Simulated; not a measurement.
# Au2Cl6Cs2, PBE: a self-consistent calculation at fixed positions

Program: an electronic-structure code (development build), plane waves with its own PAW datasets. The cell matches entry 2310081 of the Crystallography Open Database, at 1.031 times its volume per atom.

## Input

Lengths are in Å, energies in eV and positions fractional. Keys for the starting density, mixing and convergence are left out.

```yaml
crystal:
  lattice:
    - [0.0, 7.40523, 0.0]
    - [7.40523, 0.0, 0.0]
    - [3.702615, 3.702615, -5.384703]
  atoms:
    - { symbol: Au, position: [0.5, 0.5, 0.0] }
    - { symbol: Cl, position: [0.225, 0.225, 0.55] }
    - { symbol: Cl, position: [0.775, 0.775, 0.45] }
    - { symbol: Cs, position: [0.75, 0.25, 0.5] }
    - { symbol: Cs, position: [0.25, 0.75, 0.5] }
    - { symbol: Cl, position: [0.273, 0.273, 0.0] }
    - { symbol: Cl, position: [0.273, 0.727, 0.0] }
    - { symbol: Cl, position: [0.727, 0.727, 0.0] }
    - { symbol: Cl, position: [0.727, 0.273, 0.0] }
    - { symbol: Au, position: [0.0, 0.0, 0.0] }
kpoints:
  mp_grid: { grid: [3, 3, 4], shift: [0.0, 0.0, 0.0] }
magnetization:
  spin_polarized: false
scf:
  occupations: { method: gaussian, width: 0.1568 }
  lower_state_search: "off"
hamiltonian:
  pseudopotentials: { kind: paw }
  xc: pbe
basis:
  ecutwfc: 420
```

## Result

- Free energy: -44127.6215 eV per cell, -4412.7622 eV per atom (its zero depends on the PAW datasets)
- Energy extrapolated to zero smearing: -44127.6213 eV per cell
- Valence electrons: 98
- k-points at the start of the run: 14
- Spin: not polarised

Electrons near each atom are the smooth valence density's integral over a sphere (radii in Å: Au 1.40, Cl 1.28, Cs 1.40). The spheres may overlap, only waves up to 11 Å⁻¹ are summed, and the values aren't ionic charges.

| Atom | Electrons |
|---|---|
| Au 1 | 17.86 |
| Cl 2 | 6.21 |
| Cl 3 | 6.21 |
| Cs 4 | 6.67 |
| Cs 5 | 6.67 |
| Cl 6 | 6.21 |
| Cl 7 | 6.21 |
| Cl 8 | 6.21 |
| Cl 9 | 6.21 |
| Au 10 | 17.69 |

Long-wave Fourier components of the smooth valence density, as its integral over the cell times exp(-iG·r), in electrons:

| h k l | d, Å | Re | Im |
|---|---|---|---|
| 0 1 0 | 6.102 | -1.49 | 0.00 |
| 0 1 1 | 6.102 | -1.49 | 0.00 |
| 1 0 0 | 6.102 | -1.49 | 0.00 |
| 1 0 1 | 6.102 | -1.49 | 0.00 |
| 0 0 1 | 5.385 | 31.7 | 0.00 |
| 1 1 1 | 5.236 | 31.5 | 0.00 |
| 1 -1 0 | 5.236 | 31.5 | 0.00 |
| 1 1 0 | 3.754 | 27.6 | 0.00 |
| 1 1 2 | 3.754 | 27.6 | 0.00 |
| 1 -1 1 | 3.754 | 27.6 | 0.00 |
| 1 -1 -1 | 3.754 | 27.6 | 0.00 |
| 0 2 1 | 3.703 | 27.4 | 0.00 |
| 2 0 1 | 3.703 | 27.4 | 0.00 |
| 0 1 2 | 3.230 | -5.64 | 0.00 |

This state isn't known to be the ground state.
